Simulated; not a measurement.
# YS, a composed functional: a self-consistent calculation at fixed positions

Program: an electronic-structure code (development build), plane waves with its own PAW datasets. The cell is a known structure type with other elements put in, at an estimated volume. It was generated, and needn't be a real material.

## Input

Lengths are in Å, energies in eV and positions fractional. Keys for the starting density, mixing and convergence are left out.

```yaml
crystal:
  lattice:
    - [0.0, 2.835199, 2.835199]
    - [2.835199, 0.0, 2.835199]
    - [2.835199, 2.835199, 0.0]
  atoms:
    - { symbol: "Y", position: [0.0, 0.0, 0.0] }
    - { symbol: S, position: [0.5, 0.5, 0.5] }
kpoints:
  mp_grid: { grid: [6, 6, 6], shift: [0.0, 0.0, 0.0] }
magnetization:
  spin_polarized: false
scf:
  occupations: { method: fermi_dirac, width: 0.0493 }
  lower_state_search: "off"
hamiltonian:
  pseudopotentials: { kind: paw }
  xc: { exchange: { pbe: 0.64, rpw86: 0.36 }, correlation: lyp }
basis:
  ecutwfc: 420
```

## Result

- Free energy: -4773.6654 eV per cell, -2386.8327 eV per atom (its zero depends on the PAW datasets)
- Energy extrapolated to zero smearing: -4773.6637 eV per cell
- Valence electrons: 17
- k-points at the start of the run: 16
- Spin: not polarised

Electrons near each atom are the smooth valence density's integral over a sphere (radii in Å: Y 1.40, S 1.32). The spheres may overlap, only waves up to 11 Å⁻¹ are summed, and the values aren't ionic charges.

| Atom | Electrons |
|---|---|
| Y 1 | 8.89 |
| S 2 | 5.49 |

Long-wave Fourier components of the smooth valence density, as its integral over the cell times exp(-iG·r), in electrons:

| h k l | d, Å | Re | Im |
|---|---|---|---|
| 0 0 1 | 3.274 | 2.68 | 0.00 |
| 0 1 0 | 3.274 | 2.68 | 0.00 |
| 1 0 0 | 3.274 | 2.68 | 0.00 |
| 1 1 1 | 3.274 | 2.68 | 0.00 |
| 0 1 1 | 2.835 | 7.34 | 0.00 |
| 1 0 1 | 2.835 | 7.34 | 0.00 |
| 1 1 0 | 2.835 | 7.34 | 0.00 |
| 0 1 -1 | 2.005 | 3.68 | 0.00 |
| 1 0 -1 | 2.005 | 3.68 | 0.00 |
| 1 1 2 | 2.005 | 3.68 | 0.00 |
| 1 2 1 | 2.005 | 3.68 | 0.00 |
| 1 -1 0 | 2.005 | 3.68 | 0.00 |
| 2 1 1 | 2.005 | 3.68 | 0.00 |
| 0 1 2 | 1.710 | 1.71 | 0.00 |

This state isn't known to be the ground state.
